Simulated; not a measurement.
# Cs2Gd2Mn2Y6, r2SCAN: a self-consistent calculation at fixed positions

Program: an electronic-structure code (development build), plane waves with its own PAW datasets. The cell is a known structure type with other elements put in, at an estimated volume. It was generated, and needn't be a real material.

## Input

Lengths are in Å, energies in eV and positions fractional. Keys for the starting density, mixing and convergence are left out.

```yaml
crystal:
  lattice:
    - [4.258435, 0.0, 0.0]
    - [2.129217, -7.923172, 0.0]
    - [0.0, 0.0, -11.198311]
  atoms:
    - { symbol: Cs, position: [0.73992, 0.52016, 0.75] }
    - { symbol: Cs, position: [0.26008, 0.47984, 0.25] }
    - { symbol: Gd, position: [0.0, 0.0, 0.0] }
    - { symbol: Gd, position: [0.0, 0.0, 0.5] }
    - { symbol: Mn, position: [0.45994, 0.08012, 0.75] }
    - { symbol: Mn, position: [0.54006, 0.91988, 0.25] }
    - { symbol: "Y", position: [0.38003, 0.23994, 0.94435] }
    - { symbol: "Y", position: [0.61997, 0.76006, 0.44435] }
    - { symbol: "Y", position: [0.61997, 0.76006, 0.05565] }
    - { symbol: "Y", position: [0.38003, 0.23994, 0.55565] }
    - { symbol: "Y", position: [0.0541, 0.8918, 0.75] }
    - { symbol: "Y", position: [0.9459, 0.1082, 0.25] }
kpoints:
  mp_grid: { grid: [5, 3, 2], shift: [0.0, 0.5, 0.0] }
magnetization:
  spin_polarized: false
scf:
  occupations: { method: fermi_dirac }
  lower_state_search: standard
hamiltonian:
  pseudopotentials: { kind: paw }
  xc: r2scan
basis:
  ecutwfc: 500
```

## Result

- Free energy: -61001.1204 eV per cell, -5083.4267 eV per atom (its zero depends on the PAW datasets)
- Energy extrapolated to zero smearing: -61000.7857 eV per cell
- Valence electrons: 150
- k-points at the start of the run: 16
- Spin: not polarised

Electrons near each atom are the smooth valence density's integral over a sphere (radii in Å: Cs 1.40, Gd 1.40, Mn 1.40, Y 1.40). The spheres may overlap, only waves up to 11 Å⁻¹ are summed, and the values aren't ionic charges.

| Atom | Electrons |
|---|---|
| Cs 1 | 6.71 |
| Cs 2 | 6.71 |
| Gd 3 | 16.20 |
| Gd 4 | 16.20 |
| Mn 5 | 14.68 |
| Mn 6 | 14.68 |
| Y 7 | 9.02 |
| Y 8 | 9.02 |
| Y 9 | 9.02 |
| Y 10 | 9.02 |
| Y 11 | 9.12 |
| Y 12 | 9.12 |

Long-wave Fourier components of the smooth valence density, as its integral over the cell times exp(-iG·r), in electrons:

| h k l | d, Å | Re | Im |
|---|---|---|---|
| 0 1 0 | 7.923 | 60.7 | 0.00 |
| 0 1 1 | 6.468 | 12.7 | 0.00 |
| 0 1 -1 | 6.468 | -12.7 | 0.00 |
| 0 0 2 | 5.599 | -0.42 | 0.00 |
| 0 1 2 | 4.573 | 5.37 | 0.00 |
| 0 1 -2 | 4.573 | 5.37 | 0.00 |
| 1 0 0 | 4.112 | -5.39 | 0.00 |
| 1 1 0 | 4.112 | -5.39 | 0.00 |
| 0 2 0 | 3.962 | 23.1 | 0.00 |
| 1 0 1 | 3.860 | 7.78 | 0.00 |
| 1 0 -1 | 3.860 | -7.78 | 0.00 |
| 1 1 1 | 3.860 | -7.78 | 0.00 |
| 1 1 -1 | 3.860 | 7.78 | 0.00 |
| 0 2 1 | 3.735 | 10.6 | 0.00 |

This state isn't known to be the ground state.
